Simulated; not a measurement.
# NaMgF3, PBE: a self-consistent calculation at fixed positions

Program: an electronic-structure code (development build), plane waves with its own PAW datasets. The cell is a known structure type with other elements put in, then strained and with its atoms displaced. It was generated, and needn't be a real material.

## Input

Lengths are in Å, energies in eV and positions fractional. Keys for the starting density, mixing and convergence are left out.

```yaml
crystal:
  lattice:
    - [3.591735, 0.008079, 0.013671]
    - [0.008079, 3.580935, 0.006272]
    - [0.013671, 0.006272, 3.585267]
  atoms:
    - { symbol: Na, position: [0.498824, 0.472615, 0.499738] }
    - { symbol: Mg, position: [0.99515, 0.018438, 0.043169] }
    - { symbol: F, position: [0.562143, 0.011122, 0.036269] }
    - { symbol: F, position: [0.962181, 0.557602, 0.014767] }
    - { symbol: F, position: [0.984276, 0.017103, 0.504757] }
kpoints:
  mp_grid: { grid: [5, 5, 5], shift: [0.0, 0.5, 0.5] }
magnetization:
  spin_polarized: false
scf:
  occupations: { method: fermi_dirac }
  lower_state_search: "off"
hamiltonian:
  pseudopotentials: { kind: paw }
  xc: pbe
basis:
  ecutwfc: 420
```

## Result

- Free energy: -5839.4085 eV per cell, -1167.8817 eV per atom (its zero depends on the PAW datasets)
- Energy extrapolated to zero smearing: -5839.4085 eV per cell
- Valence electrons: 40
- k-points at the start of the run: 63
- Spin: not polarised

Electrons near each atom are the smooth valence density's integral over a sphere (radii in Å: Na 1.40, Mg 1.40, F 0.96). The spheres may overlap, only waves up to 11 Å⁻¹ are summed, and the values aren't ionic charges.

| Atom | Electrons |
|---|---|
| Na 1 | 8.35 |
| Mg 2 | 13.49 |
| F 3 | 6.93 |
| F 4 | 6.88 |
| F 5 | 6.88 |

Long-wave Fourier components of the smooth valence density, as its integral over the cell times exp(-iG·r), in electrons:

| h k l | d, Å | Re | Im |
|---|---|---|---|
| 1 0 0 | 3.592 | 6.81 | 4.50 |
| 0 0 1 | 3.585 | 6.10 | -3.82 |
| 0 1 0 | 3.581 | 6.95 | -1.05 |
| 1 0 1 | 2.547 | 8.47 | 1.78 |
| 1 1 0 | 2.542 | 8.21 | 3.38 |
| 0 1 1 | 2.538 | 7.52 | -0.01 |
| 1 -1 0 | 2.530 | 8.60 | -0.28 |
| 0 1 -1 | 2.529 | 7.73 | 4.60 |
| 1 0 -1 | 2.528 | 7.28 | 3.81 |
| 1 1 1 | 2.081 | -11.4 | 0.73 |
| 1 -1 1 | 2.070 | -10.9 | -0.43 |
| 1 1 -1 | 2.066 | -12.0 | 1.19 |
| 1 -1 -1 | 2.064 | -11.5 | 0.06 |
| 2 0 0 | 1.796 | 19.4 | 0.17 |

This state isn't known to be the ground state.
